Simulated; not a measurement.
# Ag, r2SCAN: a self-consistent calculation at fixed positions

Program: an electronic-structure code (development build), plane waves with its own PAW datasets. The system is an isolated atom, molecule or cluster in a periodic box.

## Input

Lengths are in Å, energies in eV and positions fractional. Keys for the starting density, mixing and convergence are left out.

```yaml
crystal:
  lattice:
    - [9.585942, 0.0, 0.0]
    - [0.0, 9.585942, 0.0]
    - [0.0, 0.0, 9.585942]
  atoms:
    - { symbol: Ag, position: [0.5, 0.5, 0.5], spin: 0.53 }
kpoints:
  mp_grid: { grid: [1, 1, 1], shift: [0.0, 0.0, 0.0] }
magnetization:
  spin_polarized: true
scf:
  occupations: { method: gaussian, width: 0.118 }
  lower_state_search: "off"
hamiltonian:
  pseudopotentials: { kind: paw }
  xc: r2scan
basis:
  ecutwfc: 500
```

## Result

- Free energy: -7601.0792 eV per cell, -7601.0792 eV per atom (its zero depends on the PAW datasets)
- Valence electrons: 19
- Spin: collinear
- Total spin moment of the cell: about 1.0 μB

Electrons near each atom are the smooth valence density's integral over a sphere (radii in Å: Ag 1.40). The spheres may overlap, only waves up to 11 Å⁻¹ are summed, and the values aren't ionic charges. The spin moments are the program's own, from other spheres that don't overlap.

| Atom | Electrons | Spin moment, μB |
|---|---|---|
| Ag 1 | 17.81 | 1.00 |

Long-wave Fourier components of the smooth valence density, as its integral over the cell times exp(-iG·r), in electrons:

| h k l | d, Å | Re | Im |
|---|---|---|---|
| 0 0 1 | 9.586 | -18.1 | 0.00 |
| 0 1 0 | 9.586 | -18.1 | 0.00 |
| 1 0 0 | 9.586 | -18.1 | 0.00 |
| 0 1 1 | 6.778 | 17.4 | 0.00 |
| 0 1 -1 | 6.778 | 17.4 | 0.00 |
| 1 0 1 | 6.778 | 17.4 | 0.00 |
| 1 0 -1 | 6.778 | 17.4 | 0.00 |
| 1 1 0 | 6.778 | 17.4 | 0.00 |
| 1 -1 0 | 6.778 | 17.4 | 0.00 |
| 1 1 1 | 5.534 | -16.6 | 0.00 |
| 1 1 -1 | 5.534 | -16.6 | 0.00 |
| 1 -1 1 | 5.534 | -16.6 | 0.00 |
| 1 -1 -1 | 5.534 | -16.6 | 0.00 |
| 0 0 2 | 4.793 | 16.0 | 0.00 |

This state isn't known to be the ground state.
